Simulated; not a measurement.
# Ga, r2SCAN: a self-consistent calculation at fixed positions

Program: an electronic-structure code (development build), plane waves with its own PAW datasets. The system is an isolated atom, molecule or cluster in a periodic box.

## Input

Lengths are in Å, energies in eV and positions fractional. Keys for the starting density, mixing and convergence are left out.

```yaml
crystal:
  lattice:
    - [9.721512, 0.0, 0.0]
    - [0.0, 9.952761, 0.0]
    - [0.0, 0.0, 10.718984]
  atoms:
    - { symbol: Ga, position: [0.532724, 0.479126, 0.724877] }
kpoints:
  mp_grid: { grid: [1, 1, 1], shift: [0.0, 0.0, 0.0] }
magnetization:
  spin_polarized: false
scf:
  occupations: { method: fermi_dirac }
  lower_state_search: "off"
hamiltonian:
  pseudopotentials: { kind: paw }
  xc: r2scan
basis:
  ecutwfc: 500
```

## Result

- Free energy: -3787.1354 eV per cell, -3787.1354 eV per atom (its zero depends on the PAW datasets)
- Energy extrapolated to zero smearing: -3787.0004 eV per cell
- Valence electrons: 13
- k-points at the start of the run: 1
- Spin: not polarised

Electrons near each atom are the smooth valence density's integral over a sphere (radii in Å: Ga 1.40). The spheres may overlap, only waves up to 11 Å⁻¹ are summed, and the values aren't ionic charges.

| Atom | Electrons |
|---|---|
| Ga 1 | 11.49 |

Long-wave Fourier components of the smooth valence density, as its integral over the cell times exp(-iG·r), in electrons:

| h k l | d, Å | Re | Im |
|---|---|---|---|
| 0 0 1 | 10.719 | -1.96 | 12.3 |
| 0 1 0 | 9.953 | -12.3 | -1.62 |
| 1 0 0 | 9.722 | -12.1 | 2.53 |
| 0 1 1 | 7.293 | 3.41 | -11.5 |
| 0 1 -1 | 7.293 | 0.32 | 11.9 |
| 1 0 1 | 7.201 | -0.57 | -11.9 |
| 1 0 -1 | 7.201 | 4.24 | 11.2 |
| 1 1 0 | 6.955 | 11.8 | -0.88 |
| 1 -1 0 | 6.955 | 11.2 | -3.92 |
| 1 1 1 | 5.834 | -0.95 | 11.4 |
| 1 1 -1 | 5.834 | -2.64 | -11.2 |
| 1 -1 1 | 5.834 | 2.04 | 11.3 |
| 1 -1 -1 | 5.834 | -5.44 | -10.1 |
| 0 0 2 | 5.359 | -10.7 | -3.48 |

This state isn't known to be the ground state.
